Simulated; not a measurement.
# B2Tm, r2SCAN: a self-consistent calculation at fixed positions

Program: an electronic-structure code (development build), plane waves with its own PAW datasets. The cell is strained, with displaced atoms. It was generated, and needn't be a real material.

## Input

Lengths are in Å, energies in eV and positions fractional. Keys for the starting density, mixing and convergence are left out.

```yaml
crystal:
  lattice:
    - [1.65768, 2.943749, -0.022421]
    - [-1.652663, 2.940853, 0.028775]
    - [-0.058898, 0.00422, 3.759403]
  atoms:
    - { symbol: B, position: [0.306191, 0.364705, 0.514323] }
    - { symbol: B, position: [0.66976, 0.659407, 0.505154] }
    - { symbol: Tm, position: [0.001012, 0.013586, 0.979583] }
kpoints:
  mp_grid: { grid: [6, 6, 5], shift: [0.0, 0.0, 0.0] }
magnetization:
  spin_polarized: false
scf:
  occupations: { method: tetrahedron }
hamiltonian:
  pseudopotentials: { kind: paw }
  xc: r2scan
basis:
  ecutwfc: 500
```

## Result

- Free energy: -13236.1977 eV per cell, -4412.0659 eV per atom (its zero depends on the PAW datasets)
- Valence electrons: 29
- k-points at the start of the run: 92
- Spin: not polarised

Electrons near each atom are the smooth valence density's integral over a sphere (radii in Å: B 1.15, Tm 1.40). The spheres may overlap, only waves up to 11 Å⁻¹ are summed, and the values aren't ionic charges.

| Atom | Electrons |
|---|---|
| B 1 | 2.88 |
| B 2 | 2.87 |
| Tm 3 | 21.05 |

Long-wave Fourier components of the smooth valence density, as its integral over the cell times exp(-iG·r), in electrons:

| h k l | d, Å | Re | Im |
|---|---|---|---|
| 0 0 1 | 3.758 | 13.8 | 2.52 |
| 1 1 0 | 2.942 | 14.2 | -1.43 |
| 1 0 0 | 2.887 | 14.3 | -0.18 |
| 0 1 0 | 2.882 | 13.7 | -1.19 |
| 1 1 1 | 2.319 | 13.9 | 0.43 |
| 0 1 1 | 2.319 | 14.2 | 0.41 |
| 1 0 -1 | 2.319 | 13.7 | -1.67 |
| 1 1 -1 | 2.314 | 13.7 | -2.81 |
| 1 0 1 | 2.261 | 13.5 | 1.57 |
| 0 1 -1 | 2.256 | 13.5 | -2.73 |
| 0 0 2 | 1.879 | 11.0 | 2.64 |
| 2 1 0 | 1.689 | 9.73 | -0.92 |
| 1 2 0 | 1.686 | 9.68 | -1.70 |
| 1 -1 0 | 1.655 | 9.47 | 0.76 |

This state isn't known to be the ground state.
